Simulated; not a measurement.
# Ir3DyAl4O8H4, PBE: a self-consistent calculation at fixed positions

Program: an electronic-structure code (development build), plane waves with its own PAW datasets. The cell is a stack of two films. It was generated, and needn't be a real material.

## Input

Lengths are in Å, energies in eV and positions fractional. Keys for the starting density, mixing and convergence are left out.

```yaml
crystal:
  lattice:
    - [3.339564, 0.049698, -0.06638]
    - [0.060924, 4.061178, -0.006977]
    - [-0.256066, -0.021954, 13.104607]
  atoms:
    - { symbol: Ir, position: [0.064235, 0.398588, 0.078091] }
    - { symbol: Ir, position: [0.576346, 0.888248, 0.075908] }
    - { symbol: Ir, position: [0.563846, 0.400299, 0.247215] }
    - { symbol: Dy, position: [0.04963, 0.915798, 0.244216] }
    - { symbol: Al, position: [0.62254, 0.74979, 0.407155] }
    - { symbol: Al, position: [0.145608, 0.646374, 0.596463] }
    - { symbol: Al, position: [0.138092, 0.237193, 0.917265] }
    - { symbol: Al, position: [0.644824, 0.155073, 0.733748] }
    - { symbol: O, position: [0.641627, 0.402528, 0.624597] }
    - { symbol: O, position: [0.150702, 0.000782, 0.369886] }
    - { symbol: O, position: [0.150257, 0.907375, 0.694925] }
    - { symbol: O, position: [0.626331, 0.477374, 0.955526] }
    - { symbol: O, position: [0.644491, 0.90021, 0.541439] }
    - { symbol: O, position: [0.137847, 0.498451, 0.462367] }
    - { symbol: O, position: [0.136625, 0.39668, 0.794376] }
    - { symbol: O, position: [0.636055, 0.997005, 0.862898] }
    - { symbol: H, position: [0.664062, 0.048517, 0.581573] }
    - { symbol: H, position: [0.140829, 0.348272, 0.423357] }
    - { symbol: H, position: [0.127193, 0.549239, 0.752117] }
    - { symbol: H, position: [0.628645, 0.847323, 0.906422] }
kpoints:
  mp_grid: { grid: [5, 5, 2], shift: [0.0, 0.0, 0.5] }
magnetization:
  spin_polarized: false
scf:
  occupations: { method: fermi_dirac }
  lower_state_search: "off"
hamiltonian:
  pseudopotentials: { kind: paw }
  xc: pbe
basis:
  ecutwfc: 420
```

## Result

- Free energy: -53158.1753 eV per cell, -2657.9088 eV per atom (its zero depends on the PAW datasets)
- Energy extrapolated to zero smearing: -53157.8375 eV per cell
- Valence electrons: 135
- k-points at the start of the run: 25
- Spin: not polarised

Electrons near each atom are the smooth valence density's integral over a sphere (radii in Å: Ir 1.40, Dy 1.40, Al 1.40, O 0.95, H 0.66). The spheres may overlap, only waves up to 11 Å⁻¹ are summed, and the values aren't ionic charges.

| Atom | Electrons |
|---|---|
| Ir 1 | 16.35 |
| Ir 2 | 16.15 |
| Ir 3 | 16.27 |
| Dy 4 | 19.52 |
| Al 5 | 3.13 |
| Al 6 | 3.97 |
| Al 7 | 3.69 |
| Al 8 | 3.65 |
| O 9 | 5.89 |
| O 10 | 6.03 |
| O 11 | 5.90 |
| O 12 | 5.73 |
| O 13 | 6.17 |
| O 14 | 6.16 |
| O 15 | 6.17 |
| O 16 | 6.14 |
| H 17 | 1.68 |
| H 18 | 1.67 |
| H 19 | 1.53 |
| H 20 | 1.50 |

Long-wave Fourier components of the smooth valence density, as its integral over the cell times exp(-iG·r), in electrons:

| h k l | d, Å | Re | Im |
|---|---|---|---|
| 0 0 1 | 13.097 | 16.3 | -28.3 |
| 0 0 2 | 6.548 | -10.4 | -16.9 |
| 0 0 3 | 4.366 | 1.22 | 4.10 |
| 0 1 0 | 4.060 | 2.71 | 0.02 |
| 0 1 -1 | 3.881 | -6.02 | 0.36 |
| 0 1 1 | 3.875 | 0.13 | -7.70 |
| 0 1 -2 | 3.454 | -11.4 | 0.55 |
| 0 1 2 | 3.447 | -5.45 | 4.30 |
| 1 0 0 | 3.337 | 2.65 | 0.27 |
| 0 0 4 | 3.274 | 11.7 | -13.8 |
| 1 0 -1 | 3.264 | -1.14 | 12.3 |
| 1 0 1 | 3.203 | -7.81 | -0.16 |
| 1 0 -2 | 3.021 | -15.0 | 6.19 |
| 0 1 -3 | 2.977 | 0.91 | -4.04 |

This state isn't known to be the ground state.
